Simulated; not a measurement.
# Se4Cu2Al2, a composed functional: a self-consistent calculation at fixed positions

Program: an electronic-structure code (development build), plane waves with its own PAW datasets. The cell is strained, with displaced atoms. It was generated, and needn't be a real material.

## Input

Lengths are in Å, energies in eV and positions fractional. Keys for the starting density, mixing and convergence are left out.

```yaml
crystal:
  lattice:
    - [0.072519, 5.644514, 0.014494]
    - [5.783279, 0.072519, 0.110493]
    - [2.820475, 2.844425, -5.4263]
  atoms:
    - { symbol: Se, position: [0.410977, 0.358682, 0.74183] }
    - { symbol: Se, position: [0.626071, 0.125423, 0.239606] }
    - { symbol: Se, position: [0.866154, 0.868074, 0.764402] }
    - { symbol: Se, position: [0.101111, 0.619645, 0.255648] }
    - { symbol: Cu, position: [0.015509, 0.005283, 0.991216] }
    - { symbol: Cu, position: [0.756574, 0.251947, 0.48122] }
    - { symbol: Al, position: [0.493554, 0.495102, 0.000729] }
    - { symbol: Al, position: [0.25974, 0.758302, 0.493936] }
kpoints:
  mp_grid: { grid: [4, 4, 4], shift: [0.5, 0.5, 0.5] }
magnetization:
  spin_polarized: false
scf:
  occupations: { method: methfessel_paxton, width: 0.244 }
  lower_state_search: "off"
hamiltonian:
  pseudopotentials: { kind: paw }
  xc: { exchange: { rpw86: 0.85, b88: 0.15 }, correlation: lyp }
basis:
  ecutwfc: 420
```

## Result

- Free energy: -36399.4325 eV per cell, -4549.9291 eV per atom (its zero depends on the PAW datasets)
- Energy extrapolated to zero smearing: -36399.4325 eV per cell
- Valence electrons: 108
- k-points at the start of the run: 32
- Spin: not polarised

Electrons near each atom are the smooth valence density's integral over a sphere (radii in Å: Se 1.40, Cu 1.40, Al 1.40). The spheres may overlap, only waves up to 11 Å⁻¹ are summed, and the values aren't ionic charges.

| Atom | Electrons |
|---|---|
| Se 1 | 15.23 |
| Se 2 | 15.23 |
| Se 3 | 15.17 |
| Se 4 | 15.18 |
| Cu 5 | 18.60 |
| Cu 6 | 18.71 |
| Al 7 | 2.18 |
| Al 8 | 2.04 |

Long-wave Fourier components of the smooth valence density, as the integral over the cell of the density times exp(-iG·r), in electrons:

| h k l | d, Å | Re | Im |
|---|---|---|---|
| 0 0 1 | 5.486 | 1.08 | -1.17 |
| 0 1 0 | 5.196 | 15.7 | -17.1 |
| 0 1 1 | 5.033 | 16.2 | 17.2 |
| 1 0 0 | 5.027 | 15.0 | 18.4 |
| 1 0 1 | 5.009 | 15.9 | -18.0 |
| 1 1 1 | 4.089 | -0.12 | 1.30 |
| 1 -1 0 | 3.987 | -0.59 | -5.92 |
| 1 1 0 | 3.328 | 30.0 | 43.5 |
| 1 -1 1 | 3.262 | 33.9 | 46.7 |
| 1 1 2 | 3.232 | 32.6 | -43.1 |
| 1 -1 -1 | 3.190 | 28.8 | -48.4 |
| 0 1 -1 | 3.146 | 17.9 | 12.6 |
| 1 0 -1 | 3.075 | 13.2 | -11.4 |
| 1 0 2 | 3.063 | 11.7 | 14.5 |

This state isn't known to be the ground state.
